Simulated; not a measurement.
# OsCs, a composed functional: a self-consistent calculation at fixed positions

Program: an electronic-structure code (development build), plane waves with its own PAW datasets. The cell is a known structure type with other elements put in, at an estimated volume. It was generated, and needn't be a real material.

## Input

Lengths are in Å, energies in eV and positions fractional. Keys for the starting density, mixing and convergence are left out.

```yaml
crystal:
  lattice:
    - [3.90607, 0.0, 0.0]
    - [0.0, 3.90607, 0.0]
    - [0.0, 0.0, 3.90607]
  atoms:
    - { symbol: Os, position: [0.5, 0.5, 0.5] }
    - { symbol: Cs, position: [0.0, 0.0, 0.0] }
kpoints:
  mp_grid: { grid: [5, 5, 5], shift: [0.5, 0.5, 0.5] }
magnetization:
  spin_polarized: false
scf:
  occupations: { method: fermi_dirac }
  lower_state_search: "off"
hamiltonian:
  pseudopotentials: { kind: paw }
  xc: { exchange: { rpw86: 0.23, pbe: 0.77 }, correlation: lyp }
basis:
  ecutwfc: 420
```

## Result

- Free energy: -17061.7086 eV per cell, -8530.8543 eV per atom (its zero depends on the PAW datasets)
- Energy extrapolated to zero smearing: -17061.5846 eV per cell
- Valence electrons: 25
- k-points at the start of the run: 10
- Spin: not polarised

Electrons near each atom are the smooth valence density's integral over a sphere (radii in Å: Os 1.40, Cs 1.40). The spheres may overlap, only waves up to 11 Å⁻¹ are summed, and the values aren't ionic charges.

| Atom | Electrons |
|---|---|
| Os 1 | 14.39 |
| Cs 2 | 6.75 |

Long-wave Fourier components of the smooth valence density, as its integral over the cell times exp(-iG·r), in electrons:

| h k l | d, Å | Re | Im |
|---|---|---|---|
| 0 0 1 | 3.906 | -6.77 | 0.00 |
| 0 1 0 | 3.906 | -6.77 | 0.00 |
| 1 0 0 | 3.906 | -6.77 | 0.00 |
| 0 1 1 | 2.762 | 10.7 | 0.00 |
| 0 1 -1 | 2.762 | 10.7 | 0.00 |
| 1 0 1 | 2.762 | 10.7 | 0.00 |
| 1 0 -1 | 2.762 | 10.7 | 0.00 |
| 1 1 0 | 2.762 | 10.7 | 0.00 |
| 1 -1 0 | 2.762 | 10.7 | 0.00 |
| 1 1 1 | 2.255 | -5.04 | 0.00 |
| 1 1 -1 | 2.255 | -5.04 | 0.00 |
| 1 -1 1 | 2.255 | -5.04 | 0.00 |
| 1 -1 -1 | 2.255 | -5.04 | 0.00 |
| 0 0 2 | 1.953 | 5.39 | 0.00 |

This state isn't known to be the ground state.
